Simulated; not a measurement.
# I2O4Sr2Bi2, PBE: a self-consistent calculation at fixed positions

Program: an electronic-structure code (development build), plane waves with its own PAW datasets. The cell is strained, with displaced atoms. It was generated, and needn't be a real material.

## Input

Lengths are in Å, energies in eV and positions fractional. Keys for the starting density, mixing and convergence are left out.

```yaml
crystal:
  lattice:
    - [6.112307, 0.107703, -0.02175]
    - [2.932038, -6.737339, -0.200925]
    - [0.021246, -0.161098, -5.838976]
  atoms:
    - { symbol: I, position: [0.747978, 0.515, 0.745427] }
    - { symbol: I, position: [0.2495, 0.48785, 0.253209] }
    - { symbol: O, position: [0.228238, 0.997463, 0.004062] }
    - { symbol: O, position: [0.761682, 0.991531, 0.484584] }
    - { symbol: O, position: [0.737808, 0.006993, 0.982911] }
    - { symbol: O, position: [0.24528, 0.003194, 0.478829] }
    - { symbol: Sr, position: [0.41219, 0.201269, 0.755854] }
    - { symbol: Sr, position: [0.60725, 0.810994, 0.244118] }
    - { symbol: Bi, position: [0.059439, 0.866595, 0.730639] }
    - { symbol: Bi, position: [0.931258, 0.148403, 0.246118] }
kpoints:
  mp_grid: { grid: [3, 3, 3], shift: [0.0, 0.0, 0.5] }
magnetization:
  spin_polarized: false
scf:
  occupations: { method: fermi_dirac }
  lower_state_search: "off"
hamiltonian:
  pseudopotentials: { kind: paw }
  xc: pbe
basis:
  ecutwfc: 420
```

## Result

- Free energy: -49184.9053 eV per cell, -4918.4905 eV per atom (its zero depends on the PAW datasets)
- Energy extrapolated to zero smearing: -49184.9053 eV per cell
- Valence electrons: 108
- k-points at the start of the run: 14
- Spin: not polarised

Electrons near each atom are the smooth valence density's integral over a sphere (radii in Å: I 1.40, O 0.95, Sr 1.40, Bi 1.40). The spheres may overlap, only waves up to 11 Å⁻¹ are summed, and the values aren't ionic charges.

| Atom | Electrons |
|---|---|
| I 1 | 15.13 |
| I 2 | 15.13 |
| O 3 | 5.60 |
| O 4 | 5.65 |
| O 5 | 5.62 |
| O 6 | 5.61 |
| Sr 7 | 8.05 |
| Sr 8 | 8.08 |
| Bi 9 | 12.68 |
| Bi 10 | 12.68 |

Long-wave Fourier components of the smooth valence density, as its integral over the cell times exp(-iG·r), in electrons:

| h k l | d, Å | Re | Im |
|---|---|---|---|
| 0 1 0 | 6.780 | 14.6 | -0.66 |
| 0 0 1 | 5.832 | -1.22 | -0.95 |
| 1 0 0 | 5.647 | 10.4 | 1.42 |
| 1 1 0 | 5.496 | 7.28 | 0.91 |
| 0 1 1 | 4.548 | -6.07 | -2.06 |
| 0 1 -1 | 4.304 | 6.38 | -0.97 |
| 1 0 -1 | 4.088 | 9.58 | 1.07 |
| 1 1 1 | 4.062 | 7.07 | 0.24 |
| 1 0 1 | 4.027 | -12.5 | -0.08 |
| 1 1 -1 | 3.940 | -8.36 | -1.20 |
| 1 -1 0 | 3.698 | 11.1 | 0.34 |
| 1 2 0 | 3.572 | 10.9 | -0.58 |
| 0 2 0 | 3.390 | 29.6 | 0.65 |
| 1 -1 -1 | 3.182 | -47.1 | 0.04 |

This state isn't known to be the ground state.
